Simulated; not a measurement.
# SeLu, PBE: a self-consistent calculation at fixed positions

Program: an electronic-structure code (development build), plane waves with its own PAW datasets. The cell is a known structure type with other elements put in, at an estimated volume. It was generated, and needn't be a real material.

## Input

Lengths are in Å, energies in eV and positions fractional. Keys for the starting density, mixing and convergence are left out.

```yaml
crystal:
  lattice:
    - [0.0, 2.864571, 2.864571]
    - [2.864571, 0.0, 2.864571]
    - [2.864571, 2.864571, 0.0]
  atoms:
    - { symbol: Se, position: [0.5, 0.5, 0.5] }
    - { symbol: Lu, position: [0.0, 0.0, 0.0] }
kpoints:
  mp_grid: { grid: [5, 5, 5], shift: [0.0, 0.0, 0.0] }
magnetization:
  spin_polarized: false
scf:
  occupations: { method: fermi_dirac }
  lower_state_search: "off"
hamiltonian:
  pseudopotentials: { kind: paw }
  xc: pbe
basis:
  ecutwfc: 420
```

## Result

- Free energy: -20204.5780 eV per cell, -10102.2890 eV per atom (its zero depends on the PAW datasets)
- Energy extrapolated to zero smearing: -20204.5628 eV per cell
- Valence electrons: 41
- k-points at the start of the run: 10
- Spin: not polarised

Electrons near each atom are the smooth valence density's integral over a sphere (radii in Å: Se 1.40, Lu 1.40). The spheres may overlap, only waves up to 11 Å⁻¹ are summed, and the values aren't ionic charges.

| Atom | Electrons |
|---|---|
| Se 1 | 15.19 |
| Lu 2 | 22.83 |

Long-wave Fourier components of the smooth valence density, as its integral over the cell times exp(-iG·r), in electrons:

| h k l | d, Å | Re | Im |
|---|---|---|---|
| 0 0 1 | 3.308 | 6.52 | 0.00 |
| 0 1 0 | 3.308 | 6.52 | 0.00 |
| 1 0 0 | 3.308 | 6.52 | 0.00 |
| 1 1 1 | 3.308 | 6.52 | 0.00 |
| 0 1 1 | 2.865 | 27.2 | 0.00 |
| 1 0 1 | 2.865 | 27.2 | 0.00 |
| 1 1 0 | 2.865 | 27.2 | 0.00 |
| 1 2 1 | 2.026 | 20.6 | 0.00 |
| 2 1 1 | 2.026 | 20.6 | 0.00 |
| 0 1 -1 | 2.026 | 20.6 | 0.00 |
| 1 0 -1 | 2.026 | 20.6 | 0.00 |
| 1 1 2 | 2.026 | 20.6 | 0.00 |
| 1 -1 0 | 2.026 | 20.6 | 0.00 |
| 1 2 2 | 1.727 | 3.99 | 0.00 |

This state isn't known to be the ground state.
